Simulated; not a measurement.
# Fe2C2O6, PBE +U: a self-consistent calculation at fixed positions

Program: an electronic-structure code (development build), plane waves with its own PAW datasets. The cell matches entry 9016499 of the Crystallography Open Database, at 0.984 times its volume per atom.

## Input

Lengths are in Å, energies in eV and positions fractional. Keys for the starting density, mixing and convergence are left out.

```yaml
crystal:
  lattice:
    - [2.17450327, 1.25545235, 4.21770077]
    - [-2.17450327, 1.25545235, 4.21770077]
    - [0.0, -2.5109047, 4.21770077]
  atoms:
    - { symbol: Fe, position: [0.0, 0.0, 0.0] }
    - { symbol: Fe, position: [0.5, 0.5, 0.5] }
    - { symbol: C, position: [0.25, 0.25, 0.25] }
    - { symbol: C, position: [0.75, 0.75, 0.75] }
    - { symbol: O, position: [0.5392, 0.9608, 0.25] }
    - { symbol: O, position: [0.25, 0.5392, 0.9608] }
    - { symbol: O, position: [0.9608, 0.25, 0.5392] }
    - { symbol: O, position: [0.4608, 0.0392, 0.75] }
    - { symbol: O, position: [0.75, 0.4608, 0.0392] }
    - { symbol: O, position: [0.0392, 0.75, 0.4608] }
kpoints:
  mp_grid: { grid: [5, 5, 5], shift: [0.5, 0.5, 0.5] }
magnetization:
  spin_polarized: false
scf:
  occupations: { method: fermi_dirac }
hamiltonian:
  pseudopotentials: { kind: paw }
  xc: pbe
  hubbard:
    projectors: all-electron-ortho-atomic
    sites: [{ species: Fe, l: d, u_eff: 6.41 }]
basis:
  ecutwfc: 420
```

## Result

- Free energy: -12855.5926 eV per cell, -1285.5593 eV per atom (its zero depends on the PAW datasets)
- Energy extrapolated to zero smearing: -12855.5926 eV per cell
- Valence electrons: 76
- k-points at the start of the run: 19
- Spin: not polarised

Electrons near each atom are the smooth valence density's integral over a sphere (radii in Å: Fe 1.40, C 1.06, O 0.95). The spheres may overlap, only waves up to 11 Å⁻¹ are summed, and the values aren't ionic charges.

| Atom | Electrons |
|---|---|
| Fe 1 | 17.46 |
| Fe 2 | 17.46 |
| C 3 | 6.36 |
| C 4 | 6.36 |
| O 5 | 6.16 |
| O 6 | 6.16 |
| O 7 | 6.16 |
| O 8 | 6.16 |
| O 9 | 6.16 |
| O 10 | 6.16 |

Eigenvalues of the Hubbard occupation matrices (for one spin):

- Fe 1 3d: 0.18 0.18 0.98 0.98 0.98
- Fe 2 3d: 0.18 0.18 0.98 0.98 0.98

Long-wave Fourier components of the smooth valence density, as its integral over the cell times exp(-iG·r), in electrons:

| h k l | d, Å | Re | Im |
|---|---|---|---|
| 0 1 1 | 3.236 | 14.7 | 0.00 |
| 1 1 0 | 3.236 | 14.7 | 0.00 |
| 1 0 1 | 3.236 | 14.7 | 0.00 |
| 1 2 1 | 2.422 | 26.9 | 0.00 |
| 1 1 2 | 2.422 | 26.9 | 0.00 |
| 2 1 1 | 2.422 | 26.9 | 0.00 |
| 0 1 -1 | 2.175 | 11.6 | 0.00 |
| 1 0 -1 | 2.175 | 11.6 | 0.00 |
| 1 -1 0 | 2.175 | 11.6 | 0.00 |
| 2 2 2 | 2.109 | -4.36 | 0.00 |
| 1 2 0 | 1.933 | -14.1 | 0.00 |
| 0 2 1 | 1.933 | 14.1 | 0.00 |
| 2 1 0 | 1.933 | 14.1 | 0.00 |
| 0 1 2 | 1.933 | -14.1 | 0.00 |

This state isn't known to be the ground state.
